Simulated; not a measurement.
# NiSe, PBE0: a self-consistent calculation at fixed positions

Program: an electronic-structure code (development build), plane waves with its own PAW datasets. The cell is a known structure type with other elements put in, at an estimated volume. It was generated, and needn't be a real material.

## Input

Lengths are in Å, energies in eV and positions fractional. Keys for the starting density, mixing and convergence are left out.

```yaml
crystal:
  lattice:
    - [0.0, 2.69627116, 2.69627116]
    - [2.69627116, 0.0, 2.69627116]
    - [2.69627116, 2.69627116, 0.0]
  atoms:
    - { symbol: Ni, position: [0.0, 0.0, 0.0], spin: 2.0 }
    - { symbol: Se, position: [0.5, 0.5, 0.5] }
kpoints:
  mp_grid: { grid: [6, 6, 6], shift: [0, 0, 0] }
magnetization:
  spin_polarized: true
scf:
  occupations: { method: methfessel_paxton, width: 0.0629 }
hamiltonian:
  pseudopotentials: { kind: paw }
  xc: pbe0
basis:
  ecutwfc: 420
```

## Result

- Free energy: -11309.0785 eV per cell, -5654.5392 eV per atom (its zero depends on the PAW datasets)
- Energy extrapolated to zero smearing: -11309.0785 eV per cell
- Valence electrons: 34
- k-points at the start of the run: 16
- Spin: collinear
- Total spin moment of the cell: about 2.0 μB

Electrons near each atom are the smooth valence density's integral over a sphere (radii in Å: Ni 1.38, Se 1.40). The spheres may overlap, only waves up to 11 Å⁻¹ are summed, and the values aren't ionic charges. The spin moments are the program's own, from other spheres that don't overlap.

| Atom | Electrons | Spin moment, μB |
|---|---|---|
| Ni 1 | 16.97 | 1.68 |
| Se 2 | 15.14 | 0.23 |

Long-wave Fourier components of the smooth valence density, as the integral over the cell of the density times exp(-iG·r), in electrons:

| h k l | d, Å | Re | Im |
|---|---|---|---|
| 0 0 1 | 3.113 | 2.49 | 0.00 |
| 0 1 0 | 3.113 | 2.49 | 0.00 |
| 1 0 0 | 3.113 | 2.49 | 0.00 |
| 1 1 1 | 3.113 | 2.49 | 0.00 |
| 0 1 1 | 2.696 | 22.8 | 0.00 |
| 1 0 1 | 2.696 | 22.8 | 0.00 |
| 1 1 0 | 2.696 | 22.8 | 0.00 |
| 0 1 -1 | 1.907 | 17.5 | 0.00 |
| 1 0 -1 | 1.907 | 17.5 | 0.00 |
| 1 1 2 | 1.907 | 17.5 | 0.00 |
| 1 2 1 | 1.907 | 17.5 | 0.00 |
| 1 -1 0 | 1.907 | 17.5 | 0.00 |
| 2 1 1 | 1.907 | 17.5 | 0.00 |
| 0 1 2 | 1.626 | 2.49 | 0.00 |

This state isn't known to be the ground state.
